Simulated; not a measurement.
# Mo2O4, PBE +U with spin-orbit coupling: a self-consistent calculation at fixed positions

Program: an electronic-structure code (development build), plane waves with its own PAW datasets. The cell is a known structure type with other elements put in, at an estimated volume. It was generated, and needn't be a real material.

## Input

Lengths are in Å, energies in eV and positions fractional. Keys for the starting density, mixing and convergence are left out.

```yaml
crystal:
  lattice:
    - [4.63873085, 0.0, 0.0]
    - [0.0, 4.63873085, 0.0]
    - [0.0, 0.0, 3.0492775]
  atoms:
    - { symbol: Mo, position: [0.0, 0.0, 0.0] }
    - { symbol: Mo, position: [0.5, 0.5, 0.5] }
    - { symbol: O, position: [0.304, 0.304, 0.0] }
    - { symbol: O, position: [0.696, 0.696, 0.0] }
    - { symbol: O, position: [0.804, 0.196, 0.5] }
    - { symbol: O, position: [0.196, 0.804, 0.5] }
kpoints:
  mp_grid: { grid: [4, 4, 6], shift: [0.5, 0.5, 0.5] }
magnetization:
  noncollinear: true
  spin_orbit: true
scf:
  occupations: { method: fermi_dirac, width: 0.06 }
hamiltonian:
  pseudopotentials: { kind: paw_fr }
  xc: pbe
  hubbard:
    projectors: all-electron-ortho-atomic
    sites: [{ species: Mo, l: d, u_eff: 2.27 }]
basis:
  ecutwfc: 420
```

## Result

- Free energy: -12179.0973 eV per cell, -2029.8495 eV per atom (its zero depends on the PAW datasets)
- Energy extrapolated to zero smearing: -12179.0813 eV per cell
- Valence electrons: 52
- k-points at the start of the run: 9
- Spin: spinor wavefunctions, with every site's spin moment under 0.01 μB

Electrons near each atom are the smooth valence density's integral over a sphere (radii in Å: Mo 1.40, O 0.95). The spheres may overlap, only waves up to 11 Å⁻¹ are summed, and the values aren't ionic charges.

| Atom | Electrons |
|---|---|
| Mo 1 | 13.30 |
| Mo 2 | 13.30 |
| O 3 | 5.81 |
| O 4 | 5.81 |
| O 5 | 5.81 |
| O 6 | 5.81 |

Eigenvalues of the Hubbard occupation matrices (spin and orbital together):

- Mo 1 4d: 0.26 0.26 0.34 0.34 0.35 0.35 0.52 0.52 0.69 0.69
- Mo 2 4d: 0.26 0.26 0.34 0.34 0.35 0.35 0.52 0.52 0.69 0.69

Long-wave Fourier components of the smooth valence density, as its integral over the cell times exp(-iG·r), in electrons:

| h k l | d, Å | Re | Im |
|---|---|---|---|
| 1 1 0 | 3.280 | 18.5 | 0.00 |
| 1 -1 0 | 3.280 | 18.5 | 0.00 |
| 0 1 1 | 2.548 | 7.44 | 0.00 |
| 0 1 -1 | 2.548 | 7.44 | 0.00 |
| 1 0 1 | 2.548 | 7.44 | 0.00 |
| 1 0 -1 | 2.548 | 7.44 | 0.00 |
| 0 2 0 | 2.319 | -0.08 | 0.00 |
| 2 0 0 | 2.319 | -0.08 | 0.00 |
| 1 1 1 | 2.233 | -12.4 | 0.00 |
| 1 1 -1 | 2.233 | -12.4 | 0.00 |
| 1 -1 1 | 2.233 | 12.4 | 0.00 |
| 1 -1 -1 | 2.233 | 12.4 | 0.00 |
| 1 2 0 | 2.075 | 7.56 | 0.00 |
| 1 -2 0 | 2.075 | -7.56 | 0.00 |

A later search on this cell and these settings reached a lower state, so the state above isn't the ground state.
